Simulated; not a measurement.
# Gd2Cr2N8, a composed functional: a self-consistent calculation at fixed positions

Program: an electronic-structure code (development build), plane waves with its own PAW datasets. The cell is a slab in vacuum. It was generated, and needn't be a real material.

## Input

Lengths are in Å, energies in eV and positions fractional. Keys for the starting density, mixing and convergence are left out.

```yaml
crystal:
  lattice:
    - [6.280764, 0.0, 0.0]
    - [1.209706, -9.6263, 0.0]
    - [0.0, 0.0, 14.063498]
  atoms:
    - { symbol: Gd, position: [0.878983, 0.838134, 0.070296] }
    - { symbol: Gd, position: [0.722604, 0.458868, 0.020253] }
    - { symbol: Cr, position: [0.183643, 0.597023, 0.16987] }
    - { symbol: Cr, position: [0.032423, 0.220695, 0.122809] }
    - { symbol: "N", position: [0.192649, 0.770987, 0.174665] }
    - { symbol: "N", position: [0.059877, 0.28554, 0.010034] }
    - { symbol: "N", position: [0.96668, 0.587482, 0.095401] }
    - { symbol: "N", position: [0.785156, 0.306255, 0.159837] }
    - { symbol: "N", position: [0.023781, 0.037125, 0.118005] }
    - { symbol: "N", position: [0.426501, 0.509697, 0.131412] }
    - { symbol: "N", position: [0.243654, 0.226143, 0.188606] }
    - { symbol: "N", position: [0.523698, 0.003085, 0.079701] }
kpoints:
  mp_grid: { grid: [3, 2, 1], shift: [0.5, 0.0, 0.0] }
magnetization:
  spin_polarized: false
scf:
  occupations: { method: fermi_dirac, width: 0.0243 }
  lower_state_search: standard
hamiltonian:
  pseudopotentials: { kind: paw }
  xc: { exchange: r2scan, correlation: pbesol }
basis:
  ecutwfc: 500
```

## Result

- Free energy: -28543.5899 eV per cell, -2378.6325 eV per atom (its zero depends on the PAW datasets)
- Energy extrapolated to zero smearing: -28543.5748 eV per cell
- Valence electrons: 104
- k-points at the start of the run: 4
- Spin: not polarised

Electrons near each atom are the smooth valence density's integral over a sphere (radii in Å: Gd 1.40, Cr 1.40, N 1.02). The spheres may overlap, only waves up to 11 Å⁻¹ are summed, and the values aren't ionic charges.

| Atom | Electrons |
|---|---|
| Gd 1 | 15.78 |
| Gd 2 | 15.80 |
| Cr 3 | 14.94 |
| Cr 4 | 15.88 |
| N 5 | 4.74 |
| N 6 | 4.68 |
| N 7 | 4.89 |
| N 8 | 4.64 |
| N 9 | 4.60 |
| N 10 | 4.71 |
| N 11 | 4.67 |
| N 12 | 4.20 |

Long-wave Fourier components of the smooth valence density, as its integral over the cell times exp(-iG·r), in electrons:

| h k l | d, Å | Re | Im |
|---|---|---|---|
| 0 0 1 | 14.063 | 76.3 | -57.1 |
| 0 1 0 | 9.626 | -16.3 | -3.60 |
| 0 1 1 | 7.944 | -12.0 | 3.85 |
| 0 1 -1 | 7.944 | -11.2 | -9.35 |
| 0 0 2 | 7.032 | 19.7 | -70.0 |
| 1 0 0 | 6.232 | 33.0 | 4.21 |
| 1 0 1 | 5.697 | 13.7 | -6.82 |
| 1 0 -1 | 5.697 | 34.5 | 32.6 |
| 0 1 2 | 5.678 | -2.61 | 3.57 |
| 0 1 -2 | 5.678 | -3.73 | -5.78 |
| 1 1 0 | 5.557 | 5.97 | -3.06 |
| 1 1 1 | 5.168 | 7.67 | -11.9 |
| 1 1 -1 | 5.168 | -3.05 | -0.32 |
| 1 -1 0 | 4.957 | 4.02 | 0.43 |

This state isn't known to be the ground state.
